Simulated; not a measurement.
# Rh3S8, PBE: a self-consistent calculation at fixed positions

Program: an electronic-structure code (development build), plane waves with its own PAW datasets. The cell is a known structure type with other elements put in, then strained and with its atoms displaced. It was generated, and needn't be a real material.

## Input

Lengths are in Å, energies in eV and positions fractional. Keys for the starting density, mixing and convergence are left out.

```yaml
crystal:
  lattice:
    - [5.814409, -0.023255, 0.003285]
    - [-0.097327, 5.782531, -0.014721]
    - [-0.070489, -0.089002, 5.775302]
  atoms:
    - { symbol: Rh, position: [0.023072, 0.508487, 0.488297] }
    - { symbol: Rh, position: [0.484601, 0.986597, 0.515015] }
    - { symbol: Rh, position: [0.510792, 0.508753, 0.010618] }
    - { symbol: S, position: [0.389469, 0.398634, 0.389805] }
    - { symbol: S, position: [0.643853, 0.620391, 0.6143] }
    - { symbol: S, position: [0.88569, 0.135175, 0.627227] }
    - { symbol: S, position: [0.628617, 0.887908, 0.114605] }
    - { symbol: S, position: [0.122761, 0.61755, 0.905607] }
    - { symbol: S, position: [0.112726, 0.881231, 0.37678] }
    - { symbol: S, position: [0.370686, 0.102877, 0.887955] }
    - { symbol: S, position: [0.911299, 0.38847, 0.102211] }
kpoints:
  mp_grid: { grid: [3, 3, 3], shift: [0.5, 0.5, 0.0] }
magnetization:
  spin_polarized: false
scf:
  occupations: { method: fermi_dirac }
  lower_state_search: "off"
hamiltonian:
  pseudopotentials: { kind: paw }
  xc: pbe
basis:
  ecutwfc: 420
```

## Result

- Free energy: -26428.2505 eV per cell, -2402.5682 eV per atom (its zero depends on the PAW datasets)
- Energy extrapolated to zero smearing: -26428.1940 eV per cell
- Valence electrons: 99
- k-points at the start of the run: 14
- Spin: not polarised

Electrons near each atom are the smooth valence density's integral over a sphere (radii in Å: Rh 1.40, S 1.32). The spheres may overlap, only waves up to 11 Å⁻¹ are summed, and the values aren't ionic charges.

| Atom | Electrons |
|---|---|
| Rh 1 | 16.48 |
| Rh 2 | 16.31 |
| Rh 3 | 16.31 |
| S 4 | 5.37 |
| S 5 | 5.33 |
| S 6 | 5.17 |
| S 7 | 5.22 |
| S 8 | 5.33 |
| S 9 | 5.28 |
| S 10 | 5.22 |
| S 11 | 5.35 |

Long-wave Fourier components of the smooth valence density, as its integral over the cell times exp(-iG·r), in electrons:

| h k l | d, Å | Re | Im |
|---|---|---|---|
| 1 0 0 | 5.813 | -13.3 | -2.66 |
| 0 1 0 | 5.781 | -15.0 | 3.28 |
| 0 0 1 | 5.775 | -13.6 | -0.73 |
| 1 -1 0 | 4.143 | -13.2 | 1.27 |
| 0 1 -1 | 4.123 | -13.4 | -4.17 |
| 1 0 -1 | 4.122 | -11.4 | 4.38 |
| 1 0 1 | 4.073 | -12.7 | 1.72 |
| 1 1 0 | 4.057 | -13.2 | -1.88 |
| 0 1 1 | 4.050 | -11.3 | 2.38 |
| 1 -1 1 | 3.373 | 25.1 | -1.65 |
| 1 -1 -1 | 3.359 | 24.4 | 0.77 |
| 1 1 -1 | 3.353 | 22.8 | -0.30 |
| 1 1 1 | 3.287 | 25.6 | -2.42 |
| 2 0 0 | 2.906 | 31.9 | -2.60 |

This state isn't known to be the ground state.
